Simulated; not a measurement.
# KAl2Nd, a composed functional: a self-consistent calculation at fixed positions

Program: an electronic-structure code (development build), plane waves with its own PAW datasets. The cell is a known structure type with other elements put in, at an estimated volume. It was generated, and needn't be a real material.

## Input

Lengths are in Å, energies in eV and positions fractional. Keys for the starting density, mixing and convergence are left out.

```yaml
crystal:
  lattice:
    - [2.080452, 3.603444, 0.0]
    - [-2.080452, 3.603444, 0.0]
    - [-2.080452, 1.201145, 7.2557]
  atoms:
    - { symbol: K, position: [0.5, 0.0, 0.5] }
    - { symbol: Al, position: [0.26018, 0.47964, 0.78054] }
    - { symbol: Al, position: [0.73982, 0.52036, 0.21946] }
    - { symbol: Nd, position: [0.0, 0.0, 0.0] }
kpoints:
  mp_grid: { grid: [5, 5, 3], shift: [0.0, 0.5, 0.0] }
magnetization:
  spin_polarized: false
scf:
  occupations: { method: fermi_dirac }
  lower_state_search: "off"
hamiltonian:
  pseudopotentials: { kind: paw }
  xc: { exchange: { pbe: 0.5, rpw86: 0.5 }, correlation: lyp }
basis:
  ecutwfc: 420
```

## Result

- Free energy: -9985.5060 eV per cell, -2496.3765 eV per atom (its zero depends on the PAW datasets)
- Energy extrapolated to zero smearing: -9985.2162 eV per cell
- Valence electrons: 29
- k-points at the start of the run: 24
- Spin: not polarised

Electrons near each atom are the smooth valence density's integral over a sphere (radii in Å: K 1.40, Al 1.40, Nd 1.40). The spheres may overlap, only waves up to 11 Å⁻¹ are summed, and the values aren't ionic charges.

| Atom | Electrons |
|---|---|
| K 1 | 7.95 |
| Al 2 | 2.04 |
| Al 3 | 2.04 |
| Nd 4 | 11.70 |

Long-wave Fourier components of the smooth valence density, as its integral over the cell times exp(-iG·r), in electrons:

| h k l | d, Å | Re | Im |
|---|---|---|---|
| 0 0 1 | 7.256 | 5.09 | 0.00 |
| 0 0 2 | 3.628 | 12.1 | 0.00 |
| 0 1 1 | 3.555 | 1.91 | 0.00 |
| 1 1 0 | 3.555 | 1.91 | 0.00 |
| 1 0 0 | 3.555 | 1.91 | 0.00 |
| 0 1 0 | 3.421 | 11.6 | 0.00 |
| 1 1 1 | 3.421 | 11.6 | 0.00 |
| 1 0 -1 | 3.421 | 11.6 | 0.00 |
| 0 1 2 | 3.005 | 12.5 | 0.00 |
| 1 0 1 | 3.005 | 12.5 | 0.00 |
| 1 1 -1 | 3.005 | 12.5 | 0.00 |
| 0 1 -1 | 2.776 | 0.91 | 0.00 |
| 1 0 -2 | 2.776 | 0.91 | 0.00 |
| 1 1 2 | 2.776 | 0.91 | 0.00 |

This state isn't known to be the ground state.
